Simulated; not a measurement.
# TlSnNa2Se4Ge, LDA: a self-consistent calculation at fixed positions

Program: an electronic-structure code (development build), plane waves with its own PAW datasets. The cell is a crystal's, with a point defect. It was generated, and needn't be a real material.

## Input

Lengths are in Å, energies in eV and positions fractional. Keys for the starting density, mixing and convergence are left out.

```yaml
crystal:
  lattice:
    - [5.019329, 5.038873, -0.020765]
    - [5.148144, -5.165788, 0.103955]
    - [5.049607, -0.001654, -4.920929]
  atoms:
    - { symbol: Tl, position: [0.997731, 0.005441, 0.504043] }
    - { symbol: Sn, position: [0.248572, 0.73218, 0.986439] }
    - { symbol: Na, position: [0.799016, 0.208058, 0.980331] }
    - { symbol: Na, position: [0.535021, 0.462044, 0.49851] }
    - { symbol: Se, position: [0.632548, 0.832485, 0.982345] }
    - { symbol: Se, position: [0.138565, 0.375828, 0.049891] }
    - { symbol: Se, position: [0.2994, 0.060799, 0.571812] }
    - { symbol: Se, position: [0.900563, 0.643446, 0.456646] }
    - { symbol: Ge, position: [0.522531, 0.48727, 0.028522] }
kpoints:
  mp_grid: { grid: [3, 3, 4], shift: [0.0, 0.5, 0.0] }
magnetization:
  spin_polarized: false
scf:
  occupations: { method: fermi_dirac }
  lower_state_search: "off"
hamiltonian:
  pseudopotentials: { kind: paw }
  xc: lda
total_charge: 1
basis:
  ecutwfc: 420
```

## Result

- Free energy: -45715.7584 eV per cell, -5079.5287 eV per atom (its zero depends on the PAW datasets)
- Energy extrapolated to zero smearing: -45715.6941 eV per cell
- Valence electrons: 122
- k-points at the start of the run: 19
- Spin: not polarised

Electrons near each atom are the smooth valence density's integral over a sphere (radii in Å: Tl 1.40, Sn 1.40, Na 1.40, Se 1.40, Ge 1.40). The spheres may overlap, only waves up to 11 Å⁻¹ are summed, and the values aren't ionic charges.

| Atom | Electrons |
|---|---|
| Tl 1 | 11.40 |
| Sn 2 | 12.35 |
| Na 3 | 8.18 |
| Na 4 | 8.24 |
| Se 5 | 15.04 |
| Se 6 | 15.05 |
| Se 7 | 15.04 |
| Se 8 | 14.89 |
| Ge 9 | 12.75 |

Long-wave Fourier components of the smooth valence density, as its integral over the cell times exp(-iG·r), in electrons:

| h k l | d, Å | Re | Im |
|---|---|---|---|
| 0 1 0 | 5.955 | -7.39 | 9.02 |
| 1 0 1 | 5.799 | -16.3 | -6.07 |
| 0 1 1 | 5.799 | -19.5 | 16.6 |
| 1 0 0 | 5.762 | 0.00 | -5.99 |
| 1 -1 0 | 5.100 | 16.8 | -1.01 |
| 1 1 1 | 5.082 | 13.1 | 6.91 |
| 0 0 1 | 4.961 | 13.6 | -0.48 |
| 0 2 1 | 3.646 | -26.7 | 35.0 |
| 1 -1 1 | 3.600 | -11.6 | 48.0 |
| 1 1 0 | 3.576 | -1.22 | -7.42 |
| 2 0 1 | 3.556 | -20.7 | -44.6 |
| 1 1 2 | 3.524 | -3.07 | -0.63 |
| 1 -1 -1 | 3.514 | -18.2 | 52.5 |
| 1 -2 0 | 3.113 | -11.6 | 3.72 |

This state isn't known to be the ground state.
